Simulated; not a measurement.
# VRh3, PBE: a self-consistent calculation at fixed positions

Program: an electronic-structure code (development build), plane waves with its own PAW datasets. The cell matches entry 1523066 of the Crystallography Open Database, at 1.042 times its volume per atom.

## Input

Lengths are in Å, energies in eV and positions fractional. Keys for the starting density, mixing and convergence are left out.

```yaml
crystal:
  lattice:
    - [3.836741, 0.0, 0.0]
    - [0.0, 3.836741, 0.0]
    - [0.0, 0.0, 3.836741]
  atoms:
    - { symbol: V, position: [0.0, 0.0, 0.0] }
    - { symbol: Rh, position: [0.0, 0.5, 0.5] }
    - { symbol: Rh, position: [0.5, 0.0, 0.5] }
    - { symbol: Rh, position: [0.5, 0.5, 0.0] }
kpoints:
  mp_grid: { grid: [5, 5, 5], shift: [0.0, 0.0, 0.0] }
magnetization:
  spin_polarized: false
scf:
  occupations: { method: fermi_dirac }
  lower_state_search: "off"
hamiltonian:
  pseudopotentials: { kind: paw }
  xc: pbe
basis:
  ecutwfc: 420
```

## Result

- Free energy: -22122.6139 eV per cell, -5530.6535 eV per atom (its zero depends on the PAW datasets)
- Energy extrapolated to zero smearing: -22122.5552 eV per cell
- Valence electrons: 64
- k-points at the start of the run: 10
- Spin: not polarised

Electrons near each atom are the smooth valence density's integral over a sphere (radii in Å: V 1.40, Rh 1.40). The spheres may overlap, only waves up to 11 Å⁻¹ are summed, and the values aren't ionic charges.

| Atom | Electrons |
|---|---|
| V 1 | 12.24 |
| Rh 2 | 16.40 |
| Rh 3 | 16.40 |
| Rh 4 | 16.40 |

Long-wave Fourier components of the smooth valence density, as its integral over the cell times exp(-iG·r), in electrons:

| h k l | d, Å | Re | Im |
|---|---|---|---|
| 0 0 1 | 3.837 | -3.00 | 0.00 |
| 0 1 0 | 3.837 | -3.00 | 0.00 |
| 1 0 0 | 3.837 | -3.00 | 0.00 |
| 0 1 1 | 2.713 | -2.09 | 0.00 |
| 0 1 -1 | 2.713 | -2.09 | 0.00 |
| 1 0 1 | 2.713 | -2.09 | 0.00 |
| 1 0 -1 | 2.713 | -2.09 | 0.00 |
| 1 1 0 | 2.713 | -2.09 | 0.00 |
| 1 -1 0 | 2.713 | -2.09 | 0.00 |
| 1 1 1 | 2.215 | 29.3 | 0.00 |
| 1 1 -1 | 2.215 | 29.3 | 0.00 |
| 1 -1 1 | 2.215 | 29.3 | 0.00 |
| 1 -1 -1 | 2.215 | 29.3 | 0.00 |
| 0 0 2 | 1.918 | 24.0 | 0.00 |

This state isn't known to be the ground state.
